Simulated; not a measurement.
# NdRh2P2, a composed functional: a self-consistent calculation at fixed positions

Program: an electronic-structure code (development build), plane waves with its own PAW datasets. The cell is a slab in vacuum. It was generated, and needn't be a real material.

## Input

Lengths are in Å, energies in eV and positions fractional. Keys for the starting density, mixing and convergence are left out.

```yaml
crystal:
  lattice:
    - [4.171507, 0.0, 0.0]
    - [1.88974, -5.736654, 0.0]
    - [0.0, 0.0, 19.8255749]
  atoms:
    - { symbol: Nd, position: [0.943992, 0.148755, 0.50208084] }
    - { symbol: Rh, position: [0.661804, 0.709, 0.54737859] }
    - { symbol: Rh, position: [0.212108, 0.574261, 0.4514935] }
    - { symbol: P, position: [0.28625, 0.501288, 0.57126086] }
    - { symbol: P, position: [0.606562, 0.785818, 0.42873914] }
kpoints:
  mp_grid: { grid: [5, 3, 1], shift: [0.0, 0.0, 0.0] }
magnetization:
  spin_polarized: false
scf:
  occupations: { method: fermi_dirac }
  lower_state_search: standard
hamiltonian:
  pseudopotentials: { kind: paw }
  xc: { exchange: r2scan, correlation: pbe }
efield:
  axis: 3
  dipole_correction: true
basis:
  ecutwfc: 500
```

## Result

- Free energy: -21689.8562 eV per cell, -4337.9712 eV per atom (its zero depends on the PAW datasets)
- Energy extrapolated to zero smearing: -21689.6284 eV per cell
- Valence electrons: 58
- k-points at the start of the run: 8
- Spin: not polarised

Electrons near each atom are the smooth valence density's integral over a sphere (radii in Å: Nd 1.40, Rh 1.40, P 1.39). The spheres may overlap, only waves up to 11 Å⁻¹ are summed, and the values aren't ionic charges.

| Atom | Electrons |
|---|---|
| Nd 1 | 11.37 |
| Rh 2 | 16.23 |
| Rh 3 | 16.20 |
| P 4 | 4.53 |
| P 5 | 4.50 |

Long-wave Fourier components of the smooth valence density, as its integral over the cell times exp(-iG·r), in electrons:

| h k l | d, Å | Re | Im |
|---|---|---|---|
| 0 0 1 | 19.826 | -54.6 | 0.06 |
| 0 0 2 | 9.913 | 45.2 | -0.14 |
| 0 0 3 | 6.609 | -32.3 | 0.25 |
| 0 1 0 | 5.737 | -13.6 | 16.1 |
| 0 1 1 | 5.511 | 12.0 | -13.8 |
| 0 1 -1 | 5.511 | 12.9 | -15.6 |
| 0 1 2 | 4.965 | -7.97 | 8.67 |
| 0 1 -2 | 4.965 | -10.3 | 12.7 |
| 0 0 4 | 4.956 | 18.9 | -0.39 |
| 0 1 3 | 4.332 | 2.47 | -1.80 |
| 0 1 -3 | 4.332 | 6.65 | -8.43 |
| 0 0 5 | 3.965 | -7.17 | 0.55 |
| 1 0 0 | 3.962 | 1.40 | 0.36 |
| 1 0 1 | 3.885 | -6.84 | -2.65 |

This state isn't known to be the ground state.
